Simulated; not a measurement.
# OsSe, r2SCAN: a self-consistent calculation at fixed positions

Program: an electronic-structure code (development build), plane waves with its own PAW datasets. The cell is a known structure type with other elements put in, then strained and with its atoms displaced. It was generated, and needn't be a real material.

## Input

Lengths are in Å, energies in eV and positions fractional. Keys for the starting density, mixing and convergence are left out.

```yaml
crystal:
  lattice:
    - [3.395457, 0.006027, -0.007569]
    - [0.006027, 3.397904, -0.003882]
    - [-0.007569, -0.003882, 3.381527]
  atoms:
    - { symbol: Os, position: [0.520566, 0.499541, 0.522275] }
    - { symbol: Se, position: [0.988039, 0.00668, 0.00434] }
kpoints:
  mp_grid: { grid: [5, 5, 5], shift: [0.0, 0.5, 0.5] }
magnetization:
  spin_polarized: false
scf:
  occupations: { method: fermi_dirac }
  lower_state_search: "off"
hamiltonian:
  pseudopotentials: { kind: paw }
  xc: r2scan
basis:
  ecutwfc: 500
```

## Result

- Free energy: -16872.9290 eV per cell, -8436.4645 eV per atom (its zero depends on the PAW datasets)
- Energy extrapolated to zero smearing: -16872.8994 eV per cell
- Valence electrons: 32
- k-points at the start of the run: 63
- Spin: not polarised

Electrons near each atom are the smooth valence density's integral over a sphere (radii in Å: Os 1.40, Se 1.40). The spheres may overlap, only waves up to 11 Å⁻¹ are summed, and the values aren't ionic charges.

| Atom | Electrons |
|---|---|
| Os 1 | 14.31 |
| Se 2 | 14.86 |

Long-wave Fourier components of the smooth valence density, as its integral over the cell times exp(-iG·r), in electrons:

| h k l | d, Å | Re | Im |
|---|---|---|---|
| 0 1 0 | 3.398 | 1.46 | -0.52 |
| 1 0 0 | 3.395 | 1.53 | 2.19 |
| 0 0 1 | 3.381 | 1.58 | 1.10 |
| 1 1 0 | 2.406 | 16.0 | -0.58 |
| 1 0 -1 | 2.401 | 16.0 | 1.00 |
| 0 1 -1 | 2.400 | 16.0 | 0.86 |
| 1 -1 0 | 2.398 | 15.9 | 0.14 |
| 0 1 1 | 2.394 | 15.9 | -1.58 |
| 1 0 1 | 2.391 | 15.7 | -1.42 |
| 1 1 -1 | 1.965 | 2.65 | 0.39 |
| 1 -1 -1 | 1.957 | 2.59 | 1.05 |
| 1 1 1 | 1.956 | 2.84 | 1.34 |
| 1 -1 1 | 1.954 | 2.82 | 1.99 |
| 0 2 0 | 1.699 | 10.1 | -0.52 |

This state isn't known to be the ground state.
